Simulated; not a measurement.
# WSr2O6Co, r2SCAN +U: a self-consistent calculation at fixed positions

Program: an electronic-structure code (development build), plane waves with its own PAW datasets. The cell is strained, with displaced atoms. It was generated, and needn't be a real material.

## Input

Lengths are in Å, energies in eV and positions fractional. Keys for the starting density, mixing and convergence are left out.

```yaml
crystal:
  lattice:
    - [-0.012127, 3.987065, 3.857483]
    - [3.847764, -0.017963, 3.863319]
    - [3.912026, 4.057163, -0.082226]
  atoms:
    - { symbol: W, position: [0.998158, 0.004502, 0.996706], spin: 1.0 }
    - { symbol: Sr, position: [0.258176, 0.240004, 0.248217] }
    - { symbol: Sr, position: [0.75233, 0.757234, 0.750436] }
    - { symbol: O, position: [0.750986, 0.254594, 0.244145] }
    - { symbol: O, position: [0.2492, 0.74701, 0.260941] }
    - { symbol: O, position: [0.263406, 0.739367, 0.750879] }
    - { symbol: O, position: [0.757207, 0.249713, 0.739914] }
    - { symbol: O, position: [0.247961, 0.25038, 0.746458] }
    - { symbol: O, position: [0.753645, 0.745739, 0.245808] }
    - { symbol: Co, position: [0.507092, 0.51425, 0.491529], spin: -3.0 }
kpoints:
  mp_grid: { grid: [4, 4, 4], shift: [0.0, 0.0, 0.0] }
magnetization:
  spin_polarized: true
scf:
  occupations: { method: tetrahedron }
hamiltonian:
  pseudopotentials: { kind: paw }
  xc: r2scan
  hubbard: { projectors: atomic, sites: [{ species: Co, l: d, u_eff: 4.35 }] }
basis:
  ecutwfc: 500
```

## Result

- Free energy: -26058.9949 eV per cell, -2605.8995 eV per atom (its zero depends on the PAW datasets)
- Valence electrons: 87
- k-points at the start of the run: 36
- Spin: collinear
- Total spin moment of the cell: about -3.0 μB

Electrons near each atom are the smooth valence density's integral over a sphere (radii in Å: W 1.40, Sr 1.40, O 0.95, Co 1.39). The spheres may overlap, only waves up to 11 Å⁻¹ are summed, and the values aren't ionic charges. The spin moments are the program's own, from other spheres that don't overlap.

| Atom | Electrons | Spin moment, μB |
|---|---|---|
| W 1 | 13.02 | -0.02 |
| Sr 2 | 8.02 | 0.00 |
| Sr 3 | 8.01 | 0.00 |
| O 4 | 5.79 | -0.03 |
| O 5 | 5.74 | -0.03 |
| O 6 | 5.79 | -0.04 |
| O 7 | 5.76 | -0.03 |
| O 8 | 5.78 | -0.03 |
| O 9 | 5.81 | -0.04 |
| Co 10 | 17.36 | -2.52 |

Eigenvalues of the Hubbard occupation matrices (spin up; spin down):

- Co 10 3d: 0.08 0.20 0.22 0.97 0.97; 0.99 0.99 0.99 0.99 1.00

Long-wave Fourier components of the smooth valence density, as the integral over the cell of the density times exp(-iG·r), in electrons:

| h k l | d, Å | Re | Im |
|---|---|---|---|
| 0 0 1 | 4.630 | -4.86 | -0.56 |
| 0 1 0 | 4.530 | -4.52 | 1.04 |
| 1 0 0 | 4.524 | -4.72 | 0.74 |
| 1 1 1 | 4.503 | -5.28 | 1.21 |
| 1 0 1 | 4.030 | 21.2 | 0.91 |
| 1 1 0 | 3.900 | 21.0 | -2.15 |
| 0 1 1 | 3.885 | 21.1 | -0.63 |
| 0 1 -1 | 2.834 | 18.5 | -2.00 |
| 1 1 2 | 2.815 | 18.5 | 0.27 |
| 1 0 -1 | 2.780 | 18.2 | -0.92 |
| 1 -1 0 | 2.779 | 18.2 | 1.13 |
| 2 1 1 | 2.772 | 18.0 | -2.27 |
| 1 2 1 | 2.726 | 17.7 | -2.73 |
| 1 0 2 | 2.443 | -4.26 | -0.42 |

This state isn't known to be the ground state.
